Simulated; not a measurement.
# Cs2ScCl6Na, HSE06: a self-consistent calculation at fixed positions

Program: an electronic-structure code (development build), plane waves with its own PAW datasets. The cell is a known structure type with other elements put in, then strained and with its atoms displaced. It was generated, and needn't be a real material.

## Input

Lengths are in Å, energies in eV and positions fractional. Keys for the starting density, mixing and convergence are left out.

```yaml
crystal:
  lattice:
    - [-0.044114, 5.137616, 5.120048]
    - [5.034837, -0.012977, 5.08891]
    - [5.020527, 5.092167, 0.001334]
  atoms:
    - { symbol: Cs, position: [0.749134, 0.755713, 0.744637] }
    - { symbol: Cs, position: [0.250181, 0.238589, 0.252608] }
    - { symbol: Sc, position: [0.496391, 0.503266, 0.501884] }
    - { symbol: Cl, position: [0.249002, 0.733255, 0.743673] }
    - { symbol: Cl, position: [0.731443, 0.283192, 0.752182] }
    - { symbol: Cl, position: [0.734808, 0.256635, 0.253454] }
    - { symbol: Cl, position: [0.267306, 0.725635, 0.265657] }
    - { symbol: Cl, position: [0.707855, 0.729074, 0.283979] }
    - { symbol: Cl, position: [0.277628, 0.266459, 0.723659] }
    - { symbol: Na, position: [0.000404, 0.009767, 0.989756] }
kpoints:
  mp_grid: { grid: [2, 2, 2], shift: [0, 0, 0] }
magnetization:
  spin_polarized: false
scf:
  occupations: { method: methfessel_paxton, width: 0.0413 }
hamiltonian:
  pseudopotentials: { kind: paw }
  xc: hse06
basis:
  ecutwfc: 420
```

## Result

The hybrid ran on the mesh above. Its free energy and density were then corrected to a 3×3×3 mesh, by adding the change that a PBE run showed between the two meshes.

- Free energy: -21475.9579 eV per cell, -2147.5958 eV per atom (its zero depends on the PAW datasets)
- Valence electrons: 80
- k-points at the start of the run: 8
- Spin: not polarised

Electrons near each atom are the smooth valence density's integral over a sphere (radii in Å: Cs 1.40, Sc 1.40, Cl 1.28, Na 1.40). The spheres may overlap, only waves up to 11 Å⁻¹ are summed, and the values aren't ionic charges.

| Atom | Electrons |
|---|---|
| Cs 1 | 6.70 |
| Cs 2 | 6.70 |
| Sc 3 | 9.89 |
| Cl 4 | 6.32 |
| Cl 5 | 6.30 |
| Cl 6 | 6.30 |
| Cl 7 | 6.31 |
| Cl 8 | 6.36 |
| Cl 9 | 6.33 |
| Na 10 | 8.34 |

Long-wave Fourier components of the smooth valence density, as its integral over the cell times exp(-iG·r), in electrons:

| h k l | d, Å | Re | Im |
|---|---|---|---|
| 1 0 0 | 5.926 | -5.56 | -0.37 |
| 0 1 0 | 5.878 | -4.76 | -0.32 |
| 1 1 1 | 5.857 | -3.49 | -0.10 |
| 0 0 1 | 5.856 | -4.47 | 0.71 |
| 1 0 1 | 5.121 | 15.9 | 1.96 |
| 1 1 0 | 5.104 | 16.4 | -0.70 |
| 0 1 1 | 5.049 | 15.6 | -2.08 |
| 2 1 1 | 3.626 | 14.2 | 1.60 |
| 1 -1 0 | 3.616 | 13.9 | 0.47 |
| 0 1 -1 | 3.604 | 14.1 | -1.28 |
| 1 0 -1 | 3.600 | 14.2 | -0.69 |
| 1 2 1 | 3.579 | 13.6 | -2.72 |
| 1 1 2 | 3.575 | 13.5 | 1.03 |
| 2 0 1 | 3.100 | 0.24 | -0.10 |

This state isn't known to be the ground state.
